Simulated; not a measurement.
# MnFe3N, B3LYP: a self-consistent calculation at fixed positions

Program: an electronic-structure code (development build), plane waves with its own PAW datasets. The cell is a known structure type with other elements put in, at an estimated volume. It was generated, and needn't be a real material.

## Input

Lengths are in Å, energies in eV and positions fractional. Keys for the starting density, mixing and convergence are left out.

```yaml
crystal:
  lattice:
    - [3.706951, 0.0, 0.0]
    - [0.0, 3.706951, 0.0]
    - [0.0, 0.0, 3.706951]
  atoms:
    - { symbol: Mn, position: [0.0, 0.0, 0.0], spin: 4.5 }
    - { symbol: Fe, position: [0.0, 0.5, 0.5], spin: -4.0 }
    - { symbol: Fe, position: [0.5, 0.0, 0.5], spin: 4.0 }
    - { symbol: Fe, position: [0.5, 0.5, 0.0], spin: -4.0 }
    - { symbol: "N", position: [0.5, 0.5, 0.5] }
kpoints:
  mp_grid: { grid: [5, 5, 5], shift: [0, 0, 0] }
magnetization:
  spin_polarized: true
scf:
  occupations: { method: fermi_dirac }
hamiltonian:
  pseudopotentials: { kind: paw }
  xc: b3lyp
basis:
  ecutwfc: 420
```

## Result

- Free energy: -17747.2228 eV per cell, -3549.4446 eV per atom (its zero depends on the PAW datasets)
- Energy extrapolated to zero smearing: -17747.2159 eV per cell
- Valence electrons: 68
- k-points at the start of the run: 18
- Spin: collinear
- Total spin moment of the cell: about -5.8 μB

Electrons near each atom are the smooth valence density's integral over a sphere (radii in Å: Mn 1.40, Fe 1.40, N 1.02). The spheres may overlap, only waves up to 11 Å⁻¹ are summed, and the values aren't ionic charges. The spin moments are the program's own, from other spheres that don't overlap.

| Atom | Electrons | Spin moment, μB |
|---|---|---|
| Mn 1 | 14.58 | -3.71 |
| Fe 2 | 16.66 | -2.24 |
| Fe 3 | 16.56 | 2.38 |
| Fe 4 | 16.66 | -2.24 |
| N 5 | 5.48 | -0.04 |

Long-wave Fourier components of the smooth valence density, as the integral over the cell of the density times exp(-iG·r), in electrons:

| h k l | d, Å | Re | Im |
|---|---|---|---|
| 0 0 1 | 3.707 | -4.76 | 0.00 |
| 0 1 0 | 3.707 | -4.96 | 0.00 |
| 1 0 0 | 3.707 | -4.76 | 0.00 |
| 0 1 1 | 2.621 | 1.94 | 0.00 |
| 0 1 -1 | 2.621 | 1.94 | 0.00 |
| 1 0 1 | 2.621 | 1.92 | 0.00 |
| 1 0 -1 | 2.621 | 1.92 | 0.00 |
| 1 1 0 | 2.621 | 1.94 | 0.00 |
| 1 -1 0 | 2.621 | 1.94 | 0.00 |
| 1 1 1 | 2.140 | 32.5 | 0.00 |
| 1 1 -1 | 2.140 | 32.5 | 0.00 |
| 1 -1 1 | 2.140 | 32.5 | 0.00 |
| 1 -1 -1 | 2.140 | 32.5 | 0.00 |
| 0 0 2 | 1.853 | 32.1 | 0.00 |

This state isn't known to be the ground state. A hybrid can settle in a wrong state on a partly filled d or f shell, so these values are doubtful.
